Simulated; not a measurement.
# NaLi5Sn4, a composed functional: a self-consistent calculation at fixed positions

Program: an electronic-structure code (development build), plane waves with its own PAW datasets. The cell is strained, with displaced atoms. It was generated, and needn't be a real material.

## Input

Lengths are in Å, energies in eV and positions fractional. Keys for the starting density, mixing and convergence are left out.

```yaml
crystal:
  lattice:
    - [4.803645, 0.026157, -0.104614]
    - [-2.379169, 4.030286, 0.017977]
    - [-2.629116, 1.245722, 10.659438]
  atoms:
    - { symbol: Na, position: [0.547652, 0.561388, 0.50751] }
    - { symbol: Li, position: [0.593622, 0.38513, 0.775543] }
    - { symbol: Li, position: [0.895009, 0.970555, 0.833373] }
    - { symbol: Sn, position: [0.74945, 0.217022, 0.305041] }
    - { symbol: Sn, position: [0.670611, 0.342684, 0.030321] }
    - { symbol: Li, position: [0.803354, 0.149953, 0.544123] }
    - { symbol: Sn, position: [0.170907, 0.776804, 0.661834] }
    - { symbol: Li, position: [0.003392, 0.860948, 0.184832] }
    - { symbol: Sn, position: [0.302932, 0.691309, 0.943009] }
    - { symbol: Li, position: [0.117239, 0.868747, 0.402868] }
kpoints:
  mp_grid: { grid: [3, 3, 1], shift: [0, 0, 0] }
magnetization:
  spin_polarized: false
scf:
  occupations: { method: fermi_dirac }
hamiltonian:
  pseudopotentials: { kind: paw }
  xc: { preset: r2scan0, exx: 0.397 }
basis:
  ecutwfc: 500
```

## Result

The hybrid ran on the mesh above. Its free energy and density were then corrected to a 5×5×2 mesh, by adding the change that an r2SCAN run showed between the two meshes.

- Free energy: -26669.0606 eV per cell, -2666.9061 eV per atom (its zero depends on the PAW datasets)
- Valence electrons: 80
- k-points at the start of the run: 5
- Spin: not polarised

Electrons near each atom are the smooth valence density's integral over a sphere (radii in Å: Na 1.40, Li 1.40, Sn 1.40). The spheres may overlap, only waves up to 11 Å⁻¹ are summed, and the values aren't ionic charges.

| Atom | Electrons |
|---|---|
| Na 1 | 8.39 |
| Li 2 | 2.72 |
| Li 3 | 2.61 |
| Sn 4 | 12.28 |
| Sn 5 | 12.32 |
| Li 6 | 2.75 |
| Sn 7 | 12.33 |
| Li 8 | 2.59 |
| Sn 9 | 12.29 |
| Li 10 | 2.77 |

Long-wave Fourier components of the smooth valence density, as its integral over the cell times exp(-iG·r), in electrons:

| h k l | d, Å | Re | Im |
|---|---|---|---|
| 0 0 1 | 10.610 | 3.16 | 3.11 |
| 0 0 2 | 5.305 | 10.7 | 1.63 |
| 1 -1 -1 | 4.090 | -10.2 | -2.83 |
| 1 0 0 | 4.088 | -6.09 | 5.74 |
| 1 0 -1 | 4.059 | -22.3 | -1.71 |
| 0 1 0 | 4.019 | -7.72 | 4.36 |
| 1 -1 0 | 3.950 | -20.0 | -9.01 |
| 0 1 1 | 3.903 | -23.1 | -5.60 |
| 1 -1 -2 | 3.695 | 16.9 | 3.35 |
| 0 1 -1 | 3.629 | 13.3 | -0.61 |
| 1 0 1 | 3.610 | 13.4 | -0.59 |
| 1 0 -2 | 3.550 | -11.2 | 2.32 |
| 0 0 3 | 3.537 | 17.3 | 8.25 |
| 1 -1 1 | 3.407 | -7.15 | 0.49 |

This state isn't known to be the ground state.
